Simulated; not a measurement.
# Ba4OSb2Pt, a composed functional: a self-consistent calculation at fixed positions

Program: an electronic-structure code (development build), plane waves with its own PAW datasets. The cell is a crystal's, with a point defect. It was generated, and needn't be a real material.

## Input

Lengths are in Å, energies in eV and positions fractional. Keys for the starting density, mixing and convergence are left out.

```yaml
crystal:
  lattice:
    - [0.063914, 5.231983, 0.035087]
    - [5.225131, 0.063914, -0.03266]
    - [2.701806, 2.58641, -9.029274]
  atoms:
    - { symbol: Ba, position: [0.297649, 0.313932, 0.350069] }
    - { symbol: Ba, position: [0.663995, 0.686563, 0.648402] }
    - { symbol: O, position: [0.533404, 0.513202, 0.985695] }
    - { symbol: Sb, position: [0.154625, 0.129576, 0.721857] }
    - { symbol: Sb, position: [0.869536, 0.83946, 0.266238] }
    - { symbol: Ba, position: [0.517654, 0.029345, 0.995775] }
    - { symbol: Ba, position: [0.996198, 0.491957, 0.992419] }
    - { symbol: Pt, position: [0.214153, 0.743743, 0.512313] }
kpoints:
  mp_grid: { grid: [4, 4, 2], shift: [0.5, 0.0, 0.0] }
magnetization:
  spin_polarized: false
scf:
  occupations: { method: fermi_dirac }
  lower_state_search: "off"
hamiltonian:
  pseudopotentials: { kind: paw }
  xc: { exchange: r2scan, correlation: pbesol }
basis:
  ecutwfc: 500
```

## Result

- Free energy: -50044.0825 eV per cell, -6255.5103 eV per atom (its zero depends on the PAW datasets)
- Energy extrapolated to zero smearing: -50044.0640 eV per cell
- Valence electrons: 94
- k-points at the start of the run: 16
- Spin: not polarised

Electrons near each atom are the smooth valence density's integral over a sphere (radii in Å: Ba 1.40, O 0.95, Sb 1.40, Pt 1.40). The spheres may overlap, only waves up to 11 Å⁻¹ are summed, and the values aren't ionic charges.

| Atom | Electrons |
|---|---|
| Ba 1 | 7.42 |
| Ba 2 | 7.46 |
| O 3 | 5.67 |
| Sb 4 | 13.17 |
| Sb 5 | 13.16 |
| Ba 6 | 7.43 |
| Ba 7 | 7.44 |
| Pt 8 | 17.01 |

Long-wave Fourier components of the smooth valence density, as its integral over the cell times exp(-iG·r), in electrons:

| h k l | d, Å | Re | Im |
|---|---|---|---|
| 0 0 1 | 9.029 | -8.00 | 2.28 |
| 1 0 0 | 5.043 | 8.02 | -14.4 |
| 0 1 1 | 5.035 | 4.16 | -14.5 |
| 1 0 1 | 5.006 | 2.74 | 15.1 |
| 0 1 0 | 5.001 | 3.68 | 15.5 |
| 0 0 2 | 4.515 | 5.41 | -2.09 |
| 1 0 -1 | 3.975 | -17.7 | 18.4 |
| 0 1 2 | 3.971 | -10.9 | 8.61 |
| 1 0 2 | 3.922 | -12.1 | -11.1 |
| 0 1 -1 | 3.920 | -12.7 | -14.8 |
| 1 1 1 | 3.742 | 13.4 | -0.40 |
| 1 -1 0 | 3.651 | 12.9 | -5.72 |
| 1 1 0 | 3.458 | -2.15 | 1.88 |
| 1 1 2 | 3.456 | 3.84 | 0.44 |

This state isn't known to be the ground state.
